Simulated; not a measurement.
# Pd3BCe, PBE: a self-consistent calculation at fixed positions

Program: an electronic-structure code (development build), plane waves with its own PAW datasets. The cell is a known structure type with other elements put in, then strained and with its atoms displaced. It was generated, and needn't be a real material.

## Input

Lengths are in Å, energies in eV and positions fractional. Keys for the starting density, mixing and convergence are left out.

```yaml
crystal:
  lattice:
    - [3.812717, -0.029513, -0.083755]
    - [-0.029513, 3.804468, -0.037738]
    - [-0.106159, -0.047832, 4.993185]
  atoms:
    - { symbol: Pd, position: [0.523613, 0.450923, 0.169189] }
    - { symbol: B, position: [0.42672, 0.518439, 0.702545] }
    - { symbol: Pd, position: [0.064969, 0.568581, 0.469273] }
    - { symbol: Pd, position: [0.469481, 0.053197, 0.571666] }
    - { symbol: Ce, position: [0.06502, 0.971528, 0.971723] }
kpoints:
  mp_grid: { grid: [5, 5, 4], shift: [0.5, 0.0, 0.5] }
magnetization:
  spin_polarized: false
scf:
  occupations: { method: fermi_dirac }
  lower_state_search: "off"
hamiltonian:
  pseudopotentials: { kind: paw }
  xc: pbe
basis:
  ecutwfc: 420
```

## Result

- Free energy: -27649.1904 eV per cell, -5529.8381 eV per atom (its zero depends on the PAW datasets)
- Energy extrapolated to zero smearing: -27649.0994 eV per cell
- Valence electrons: 69
- k-points at the start of the run: 50
- Spin: not polarised

Electrons near each atom are the smooth valence density's integral over a sphere (radii in Å: Pd 1.40, B 1.15, Ce 1.40). The spheres may overlap, only waves up to 11 Å⁻¹ are summed, and the values aren't ionic charges.

| Atom | Electrons |
|---|---|
| Pd 1 | 17.76 |
| B 2 | 3.70 |
| Pd 3 | 18.10 |
| Pd 4 | 18.04 |
| Ce 5 | 9.63 |

Long-wave Fourier components of the smooth valence density, as its integral over the cell times exp(-iG·r), in electrons:

| h k l | d, Å | Re | Im |
|---|---|---|---|
| 0 0 1 | 4.989 | -13.7 | -5.92 |
| 1 0 0 | 3.810 | -10.1 | -9.44 |
| 0 1 0 | 3.804 | -7.97 | -1.56 |
| 1 0 -1 | 3.093 | -3.88 | 3.24 |
| 0 1 -1 | 3.054 | 0.78 | -18.5 |
| 0 1 1 | 2.996 | -0.94 | 13.7 |
| 1 0 1 | 2.966 | 1.03 | 8.31 |
| 1 -1 0 | 2.714 | -6.20 | -11.7 |
| 1 1 0 | 2.670 | -2.35 | 10.6 |
| 0 0 2 | 2.494 | 12.1 | -11.9 |
| 1 -1 -1 | 2.401 | 24.5 | 8.73 |
| 1 1 -1 | 2.399 | 19.6 | 1.61 |
| 1 -1 1 | 2.367 | 20.6 | -7.19 |
| 1 1 1 | 2.312 | 22.2 | -17.0 |

This state isn't known to be the ground state.
